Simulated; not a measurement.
# Cd2Sb2Na, a composed functional: a self-consistent calculation at fixed positions

Program: an electronic-structure code (development build), plane waves with its own PAW datasets. The cell is a known structure type with other elements put in, then strained and with its atoms displaced. It was generated, and needn't be a real material.

## Input

Lengths are in Å, energies in eV and positions fractional. Keys for the starting density, mixing and convergence are left out.

```yaml
crystal:
  lattice:
    - [2.320451, 3.897745, 0.027743]
    - [-2.342892, 3.910701, -0.098104]
    - [0.205649, -0.066382, 7.875941]
  atoms:
    - { symbol: Cd, position: [0.348748, 0.355465, 0.593892] }
    - { symbol: Cd, position: [0.712005, 0.646096, 0.367865] }
    - { symbol: Sb, position: [0.367352, 0.315327, 0.251217] }
    - { symbol: Sb, position: [0.609817, 0.704413, 0.759567] }
    - { symbol: Na, position: [0.98766, 0.998652, 0.029066] }
kpoints:
  mp_grid: { grid: [5, 5, 3], shift: [0.0, 0.5, 0.5] }
magnetization:
  spin_polarized: false
scf:
  occupations: { method: fermi_dirac }
  lower_state_search: "off"
hamiltonian:
  pseudopotentials: { kind: paw }
  xc: { exchange: { b88: 0.5, slater: 0.5 }, correlation: lda }
basis:
  ecutwfc: 420
```

## Result

- Free energy: -30828.5923 eV per cell, -6165.7185 eV per atom (its zero depends on the PAW datasets)
- Energy extrapolated to zero smearing: -30828.5539 eV per cell
- Valence electrons: 79
- k-points at the start of the run: 38
- Spin: not polarised

Electrons near each atom are the smooth valence density's integral over a sphere (radii in Å: Cd 1.40, Sb 1.40, Na 1.40). The spheres may overlap, only waves up to 11 Å⁻¹ are summed, and the values aren't ionic charges.

| Atom | Electrons |
|---|---|
| Cd 1 | 18.82 |
| Cd 2 | 18.81 |
| Sb 3 | 13.27 |
| Sb 4 | 13.11 |
| Na 5 | 8.24 |

Long-wave Fourier components of the smooth valence density, as its integral over the cell times exp(-iG·r), in electrons:

| h k l | d, Å | Re | Im |
|---|---|---|---|
| 0 0 1 | 7.867 | -19.1 | -4.94 |
| 0 1 0 | 4.009 | -19.4 | 0.59 |
| 1 0 0 | 3.992 | -21.3 | 1.90 |
| 0 0 2 | 3.933 | -10.2 | -0.05 |
| 1 1 0 | 3.904 | -15.6 | 3.38 |
| 0 1 -1 | 3.653 | 24.6 | 0.99 |
| 1 0 1 | 3.613 | 19.7 | -3.19 |
| 1 1 -1 | 3.521 | 14.3 | -7.51 |
| 1 0 -1 | 3.508 | 12.3 | 5.70 |
| 0 1 1 | 3.496 | 16.7 | 3.94 |
| 1 1 1 | 3.473 | 18.3 | -0.59 |
| 0 1 -2 | 2.887 | 30.3 | -1.92 |
| 1 0 2 | 2.854 | -7.03 | -3.03 |
| 1 1 -2 | 2.795 | -10.2 | 13.5 |

This state isn't known to be the ground state.
